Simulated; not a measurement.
# Fe2V2O8, PBE +U: a self-consistent calculation at fixed positions

Program: an electronic-structure code (development build), plane waves with its own PAW datasets. The cell matches entry 1544379 of the Crystallography Open Database, at 0.977 times its volume per atom.

## Input

Lengths are in Å, energies in eV and positions fractional. Keys for the starting density, mixing and convergence are left out.

```yaml
crystal:
  lattice:
    - [2.79225918, 4.10395225, 0.0]
    - [2.79225918, -4.10395225, 0.0]
    - [0.0, 0.0, -6.06414955]
  atoms:
    - { symbol: Fe, position: [0.0, 0.0, 0.0] }
    - { symbol: Fe, position: [0.0, 0.0, 0.5] }
    - { symbol: V, position: [0.3599, 0.6401, 0.75] }
    - { symbol: V, position: [0.6401, 0.3599, 0.25] }
    - { symbol: O, position: [0.2413, 0.7587, 0.9676] }
    - { symbol: O, position: [0.7587, 0.2413, 0.4676] }
    - { symbol: O, position: [0.7587, 0.2413, 0.0324] }
    - { symbol: O, position: [0.2413, 0.7587, 0.5324] }
    - { symbol: O, position: [0.2154, 0.2552, 0.75] }
    - { symbol: O, position: [0.7846, 0.7448, 0.25] }
    - { symbol: O, position: [0.2552, 0.2154, 0.25] }
    - { symbol: O, position: [0.7448, 0.7846, 0.75] }
kpoints:
  mp_grid: { grid: [4, 4, 3], shift: [0.5, 0.5, 0.0] }
magnetization:
  spin_polarized: true
scf:
  occupations: { method: fermi_dirac, width: 0.0181 }
hamiltonian:
  pseudopotentials: { kind: paw }
  xc: pbe
  hubbard:
    projectors: all-electron-ortho-atomic
    sites:
      - { species: Fe, l: d, u_eff: 1.02 }
      - { species: V, l: d, u_eff: 3.58 }
basis:
  ecutwfc: 420
```

## Result

- Free energy: -19318.8868 eV per cell, -1609.9072 eV per atom (its zero depends on the PAW datasets)
- Energy extrapolated to zero smearing: -19318.8868 eV per cell
- Valence electrons: 106
- k-points at the start of the run: 24 (the crystal's symmetry wasn't imposed)
- Spin: collinear
- Total spin moment of the cell: about 0.0 μB

Electrons near each atom are the smooth valence density's integral over a sphere (radii in Å: Fe 1.40, V 1.40, O 0.95). The spheres may overlap, only waves up to 11 Å⁻¹ are summed, and the values aren't ionic charges. The spin moments are the program's own, from other spheres that don't overlap.

| Atom | Electrons | Spin moment, μB |
|---|---|---|
| Fe 1 | 15.82 | 3.76 |
| Fe 2 | 15.82 | -3.76 |
| V 3 | 14.89 | 0.00 |
| V 4 | 14.89 | 0.00 |
| O 5 | 5.77 | 0.06 |
| O 6 | 5.77 | -0.06 |
| O 7 | 5.77 | 0.06 |
| O 8 | 5.77 | -0.06 |
| O 9 | 5.76 | 0.00 |
| O 10 | 5.76 | 0.00 |
| O 11 | 5.76 | 0.00 |
| O 12 | 5.76 | 0.00 |

Long-wave Fourier components of the smooth valence density, as its integral over the cell times exp(-iG·r), in electrons:

| h k l | d, Å | Re | Im |
|---|---|---|---|
| 0 1 0 | 4.617 | 16.7 | 0.00 |
| 1 0 0 | 4.617 | 16.7 | 0.00 |
| 1 -1 0 | 4.104 | 21.3 | 0.00 |
| 0 1 1 | 3.674 | -17.9 | 0.00 |
| 0 1 -1 | 3.674 | 17.9 | 0.00 |
| 1 0 1 | 3.674 | 17.9 | 0.00 |
| 1 0 -1 | 3.674 | -17.9 | 0.00 |
| 1 -1 1 | 3.399 | -21.6 | 0.00 |
| 1 -1 -1 | 3.399 | 21.6 | 0.00 |
| 0 0 2 | 3.032 | 4.34 | 0.00 |
| 1 1 0 | 2.792 | 37.0 | 0.00 |
| 0 1 2 | 2.534 | 28.7 | 0.00 |
| 0 1 -2 | 2.534 | 28.7 | 0.00 |
| 1 0 2 | 2.534 | 28.7 | 0.00 |

This state isn't known to be the ground state.
